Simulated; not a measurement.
# Sn16Co8, r2SCAN: a self-consistent calculation at fixed positions

Program: an electronic-structure code (development build), plane waves with its own PAW datasets. The cell is disordered. It was generated, and needn't be a real material.

## Input

Lengths are in Å, energies in eV and positions fractional. Keys for the starting density, mixing and convergence are left out.

```yaml
crystal:
  lattice:
    - [7.333163, 0.398838, 0.143843]
    - [-0.112709, 7.078923, 0.788078]
    - [1.468601, 0.418957, 8.852726]
  atoms:
    - { symbol: Sn, position: [0.309375, 0.331825, 0.995163] }
    - { symbol: Sn, position: [0.548832, 0.197892, 0.433371] }
    - { symbol: Sn, position: [0.527019, 0.799378, 0.205811] }
    - { symbol: Sn, position: [0.902451, 0.056292, 0.396685] }
    - { symbol: Sn, position: [0.359374, 0.451232, 0.253219] }
    - { symbol: Sn, position: [0.548381, 0.668314, 0.909423] }
    - { symbol: Sn, position: [0.052104, 0.339507, 0.808218] }
    - { symbol: Sn, position: [0.430251, 0.385079, 0.68707] }
    - { symbol: Sn, position: [0.277399, 0.070015, 0.298955] }
    - { symbol: Sn, position: [0.20228, 0.917521, 0.641517] }
    - { symbol: Sn, position: [0.222756, 0.767167, 0.088061] }
    - { symbol: Sn, position: [0.748992, 0.974857, 0.702069] }
    - { symbol: Sn, position: [0.392352, 0.023028, 0.847699] }
    - { symbol: Sn, position: [0.001444, 0.109898, 0.082596] }
    - { symbol: Sn, position: [0.95776, 0.807615, 0.909932] }
    - { symbol: Sn, position: [0.673271, 0.747386, 0.499037] }
    - { symbol: Co, position: [0.872874, 0.778579, 0.215785] }
    - { symbol: Co, position: [0.947694, 0.6607, 0.654761] }
    - { symbol: Co, position: [0.004714, 0.530309, 0.395936] }
    - { symbol: Co, position: [0.332878, 0.652458, 0.476794] }
    - { symbol: Co, position: [0.795661, 0.348209, 0.632035] }
    - { symbol: Co, position: [0.870811, 0.460212, 0.109967] }
    - { symbol: Co, position: [0.193822, 0.277229, 0.526484] }
    - { symbol: Co, position: [0.689887, 0.315785, 0.928763] }
kpoints:
  mp_grid: { grid: [3, 3, 2], shift: [0.0, 0.0, 0.0] }
magnetization:
  spin_polarized: false
scf:
  occupations: { method: gaussian, width: 0.0136 }
  lower_state_search: "off"
hamiltonian:
  pseudopotentials: { kind: paw }
  xc: r2scan
basis:
  ecutwfc: 500
```

## Result

- Free energy: -137646.3414 eV per cell, -5735.2642 eV per atom (its zero depends on the PAW datasets)
- Energy extrapolated to zero smearing: -137646.3394 eV per cell
- Valence electrons: 360
- k-points at the start of the run: 10
- Spin: not polarised

Electrons near each atom are the smooth valence density's integral over a sphere (radii in Å: Sn 1.40, Co 1.39). The spheres may overlap, only waves up to 11 Å⁻¹ are summed, and the values aren't ionic charges.

| Atom | Electrons |
|---|---|
| Sn 1 | 12.63 |
| Sn 2 | 12.46 |
| Sn 3 | 12.53 |
| Sn 4 | 12.46 |
| Sn 5 | 12.64 |
| Sn 6 | 12.42 |
| Sn 7 | 12.51 |
| Sn 8 | 12.56 |
| Sn 9 | 12.56 |
| Sn 10 | 12.47 |
| Sn 11 | 12.63 |
| Sn 12 | 12.58 |
| Sn 13 | 12.63 |
| Sn 14 | 12.58 |
| Sn 15 | 12.47 |
| Sn 16 | 12.42 |
| Co 17 | 16.84 |
| Co 18 | 16.67 |
| Co 19 | 16.42 |
| Co 20 | 16.62 |
| Co 21 | 16.58 |
| Co 22 | 16.28 |
| Co 23 | 16.78 |
| Co 24 | 16.41 |

Long-wave Fourier components of the smooth valence density, as its integral over the cell times exp(-iG·r), in electrons:

| h k l | d, Å | Re | Im |
|---|---|---|---|
| 0 0 1 | 8.731 | -18.3 | 3.84 |
| 1 0 0 | 7.218 | 24.4 | -2.22 |
| 0 1 0 | 7.039 | -23.4 | 0.81 |
| 1 0 1 | 6.136 | -15.4 | 5.13 |
| 0 1 1 | 5.925 | 25.3 | -0.96 |
| 1 0 -1 | 5.126 | 10.9 | 13.5 |
| 0 1 -1 | 5.122 | -17.7 | 1.58 |
| 1 1 0 | 5.071 | -16.2 | 1.46 |
| 1 -1 0 | 5.009 | 6.99 | -12.7 |
| 1 1 1 | 4.912 | 16.9 | -12.6 |
| 1 -1 1 | 4.383 | 16.8 | -26.1 |
| 0 0 2 | 4.366 | 15.8 | -10.4 |
| 1 -1 -1 | 4.307 | -11.0 | -4.20 |
| 1 0 2 | 4.077 | 5.27 | -37.6 |

This state isn't known to be the ground state.
